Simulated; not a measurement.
# Te4K4Mn, PBE: a self-consistent calculation at fixed positions

Program: an electronic-structure code (development build), plane waves with its own PAW datasets. The cell is a crystal's, with a point defect. It was generated, and needn't be a real material.

## Input

Lengths are in Å, energies in eV and positions fractional. Keys for the starting density, mixing and convergence are left out.

```yaml
crystal:
  lattice:
    - [-0.018482, 0.003911, 6.907006]
    - [7.509248, 0.007525, -0.020109]
    - [3.770962, 7.07024, -3.459544]
  atoms:
    - { symbol: Te, position: [0.905083, 0.30558, 0.798403] }
    - { symbol: Te, position: [0.118917, 0.681264, 0.238157] }
    - { symbol: Te, position: [0.596799, 0.094743, 0.205351] }
    - { symbol: Te, position: [0.387747, 0.902204, 0.776545] }
    - { symbol: K, position: [0.128811, 0.188565, 0.264897] }
    - { symbol: K, position: [0.844091, 0.822357, 0.702917] }
    - { symbol: K, position: [0.332379, 0.466843, 0.723191] }
    - { symbol: K, position: [0.632431, 0.520106, 0.28848] }
    - { symbol: Mn, position: [0.233863, 0.015155, 0.978761] }
kpoints:
  mp_grid: { grid: [3, 3, 3], shift: [0.0, 0.5, 0.0] }
magnetization:
  spin_polarized: false
scf:
  occupations: { method: fermi_dirac }
  lower_state_search: "off"
hamiltonian:
  pseudopotentials: { kind: paw }
  xc: pbe
basis:
  ecutwfc: 420
```

## Result

- Free energy: -37974.2238 eV per cell, -4219.3582 eV per atom (its zero depends on the PAW datasets)
- Energy extrapolated to zero smearing: -37974.0477 eV per cell
- Valence electrons: 115
- k-points at the start of the run: 14
- Spin: not polarised

Electrons near each atom are the smooth valence density's integral over a sphere (radii in Å: Te 1.40, K 1.40, Mn 1.40). The spheres may overlap, only waves up to 11 Å⁻¹ are summed, and the values aren't ionic charges.

| Atom | Electrons |
|---|---|
| Te 1 | 14.13 |
| Te 2 | 14.05 |
| Te 3 | 14.08 |
| Te 4 | 14.07 |
| K 5 | 7.83 |
| K 6 | 7.82 |
| K 7 | 7.84 |
| K 8 | 7.82 |
| Mn 9 | 14.08 |

Long-wave Fourier components of the smooth valence density, as its integral over the cell times exp(-iG·r), in electrons:

| h k l | d, Å | Re | Im |
|---|---|---|---|
| 0 0 1 | 7.068 | 19.4 | 1.34 |
| 0 1 1 | 6.637 | 17.6 | -2.89 |
| 0 1 0 | 6.626 | 17.4 | -2.32 |
| 1 0 0 | 6.209 | 1.65 | -16.5 |
| 1 0 -1 | 6.203 | -1.13 | -14.1 |
| 1 -1 -1 | 5.097 | 3.35 | -12.0 |
| 1 1 0 | 5.070 | -0.85 | -12.9 |
| 1 -1 -2 | 4.135 | 21.6 | -11.8 |
| 1 -1 0 | 4.133 | -20.7 | -8.22 |
| 1 1 1 | 4.124 | 23.3 | -15.9 |
| 1 1 -1 | 4.115 | -24.3 | -12.4 |
| 0 1 2 | 3.995 | 14.7 | -4.20 |
| 0 1 -1 | 3.988 | 16.5 | -8.43 |
| 1 0 1 | 3.895 | 2.39 | -9.42 |

This state isn't known to be the ground state.
